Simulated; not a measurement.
# YCl2, r2SCAN: a self-consistent calculation at fixed positions

Program: an electronic-structure code (development build), plane waves with its own PAW datasets. The system is an isolated atom, molecule or cluster in a periodic box.

## Input

Lengths are in Å, energies in eV and positions fractional. Keys for the starting density, mixing and convergence are left out.

```yaml
crystal:
  lattice:
    - [11.393506, 0.0, 0.0]
    - [0.0, 12.477041, 0.0]
    - [0.0, 0.0, 14.286041]
  atoms:
    - { symbol: "Y", position: [0.442121526, 0.403726662, 0.530917938] }
    - { symbol: Cl, position: [0.46458171, 0.596273338, 0.647396078] }
    - { symbol: Cl, position: [0.557878474, 0.430235326, 0.352603922] }
kpoints:
  mp_grid: { grid: [1, 1, 1], shift: [0.0, 0.0, 0.0] }
magnetization:
  spin_polarized: false
scf:
  occupations: { method: fermi_dirac }
  lower_state_search: "off"
hamiltonian:
  pseudopotentials: { kind: paw }
  xc: r2scan
basis:
  ecutwfc: 500
```

## Result

- Free energy: -6028.4183 eV per cell, -2009.4728 eV per atom (its zero depends on the PAW datasets)
- Energy extrapolated to zero smearing: -6028.3474 eV per cell
- Valence electrons: 25
- k-points at the start of the run: 1
- Spin: not polarised

Electrons near each atom are the smooth valence density's integral over a sphere (radii in Å: Y 1.40, Cl 1.28). The spheres may overlap, only waves up to 11 Å⁻¹ are summed, and the values aren't ionic charges.

| Atom | Electrons |
|---|---|
| Y 1 | 8.51 |
| Cl 2 | 6.11 |
| Cl 3 | 6.12 |

Long-wave Fourier components of the smooth valence density, as its integral over the cell times exp(-iG·r), in electrons:

| h k l | d, Å | Re | Im |
|---|---|---|---|
| 0 0 1 | 14.286 | -18.2 | 1.88 |
| 0 1 0 | 12.477 | -20.2 | -4.44 |
| 1 0 0 | 11.393 | -22.4 | -2.43 |
| 0 1 1 | 9.398 | 10.2 | 3.52 |
| 0 1 -1 | 9.398 | 19.1 | 5.61 |
| 1 0 1 | 8.908 | 20.0 | 0.75 |
| 1 0 -1 | 8.908 | 12.5 | 4.50 |
| 1 1 0 | 8.414 | 18.2 | 5.50 |
| 1 -1 0 | 8.414 | 18.0 | -2.03 |
| 1 1 1 | 7.250 | -11.5 | -5.26 |
| 1 1 -1 | 7.250 | -13.4 | -6.55 |
| 1 -1 1 | 7.250 | -20.8 | 3.51 |
| 1 -1 -1 | 7.250 | -6.60 | 0.43 |
| 0 0 2 | 7.143 | 4.55 | -3.28 |

This state isn't known to be the ground state.
